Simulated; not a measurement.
# O8Mn2K3Li, revPBE: a self-consistent calculation at fixed positions

Program: an electronic-structure code (development build), plane waves with its own PAW datasets. The cell is a known structure type with other elements put in, at an estimated volume. It was generated, and needn't be a real material.

## Input

Lengths are in Å, energies in eV and positions fractional. Keys for the starting density, mixing and convergence are left out.

```yaml
crystal:
  lattice:
    - [5.78188364, 0.0, 0.0]
    - [-2.89094232, 5.00726181, 0.0]
    - [0.0, 0.0, 7.42524989]
  atoms:
    - { symbol: O, position: [0.1812, 0.8188, 0.3025] }
    - { symbol: O, position: [0.1812, 0.3624, 0.3025] }
    - { symbol: O, position: [0.6376, 0.8188, 0.3025] }
    - { symbol: O, position: [0.8188, 0.1812, 0.6975] }
    - { symbol: O, position: [0.3624, 0.1812, 0.6975] }
    - { symbol: O, position: [0.8188, 0.6376, 0.6975] }
    - { symbol: O, position: [0.33333, 0.66667, 0.0114] }
    - { symbol: O, position: [0.66667, 0.33333, 0.9886] }
    - { symbol: Mn, position: [0.33333, 0.66667, 0.22657], spin: 4.5 }
    - { symbol: Mn, position: [0.66667, 0.33333, 0.77343], spin: 4.5 }
    - { symbol: K, position: [0.33333, 0.66667, 0.66767] }
    - { symbol: K, position: [0.66667, 0.33333, 0.33233] }
    - { symbol: Li, position: [0.0, 0.0, 0.5] }
    - { symbol: K, position: [0.0, 0.0, 0.0] }
kpoints:
  mp_grid: { grid: [4, 4, 3], shift: [0.0, 0.0, 0.0] }
magnetization:
  spin_polarized: true
scf:
  occupations: { method: fermi_dirac }
hamiltonian:
  pseudopotentials: { kind: paw }
  xc: revpbe
basis:
  ecutwfc: 420
```

## Result

- Free energy: -17186.2800 eV per cell, -1227.5914 eV per atom (its zero depends on the PAW datasets)
- Energy extrapolated to zero smearing: -17186.1621 eV per cell
- Valence electrons: 108
- k-points at the start of the run: 9
- Spin: collinear
- Total spin moment of the cell: about 2.0 μB

Electrons near each atom are the smooth valence density's integral over a sphere (radii in Å: O 0.95, Mn 1.40, K 1.40, Li 1.40). The spheres may overlap, only waves up to 11 Å⁻¹ are summed, and the values aren't ionic charges. The spin moments are the program's own, from other spheres that don't overlap.

| Atom | Electrons | Spin moment, μB |
|---|---|---|
| O 1 | 5.72 | 0.03 |
| O 2 | 5.72 | 0.03 |
| O 3 | 5.72 | 0.03 |
| O 4 | 5.72 | 0.03 |
| O 5 | 5.72 | 0.03 |
| O 6 | 5.72 | 0.03 |
| O 7 | 5.72 | 0.03 |
| O 8 | 5.72 | 0.03 |
| Mn 9 | 18.44 | 0.66 |
| Mn 10 | 18.44 | 0.66 |
| K 11 | 7.86 | 0.00 |
| K 12 | 7.86 | 0.00 |
| Li 13 | 2.51 | 0.00 |
| K 14 | 7.82 | 0.00 |

Long-wave Fourier components of the smooth valence density, as its integral over the cell times exp(-iG·r), in electrons:

| h k l | d, Å | Re | Im |
|---|---|---|---|
| 0 0 1 | 7.425 | 1.84 | 0.00 |
| 0 1 0 | 5.007 | -13.8 | 0.00 |
| 1 -1 0 | 5.007 | -13.8 | 0.00 |
| 1 0 0 | 5.007 | -13.8 | 0.00 |
| 0 1 1 | 4.152 | 21.7 | 0.00 |
| 0 1 -1 | 4.152 | -22.0 | 0.00 |
| 1 -1 1 | 4.152 | 21.7 | 0.00 |
| 1 -1 -1 | 4.152 | -22.0 | 0.00 |
| 1 0 1 | 4.152 | -22.0 | 0.00 |
| 1 0 -1 | 4.152 | 21.7 | 0.00 |
| 0 0 2 | 3.713 | -33.7 | 0.00 |
| 0 1 2 | 2.982 | 21.2 | 0.00 |
| 0 1 -2 | 2.982 | 5.39 | 0.00 |
| 1 0 2 | 2.982 | 5.39 | 0.00 |

This state isn't known to be the ground state.
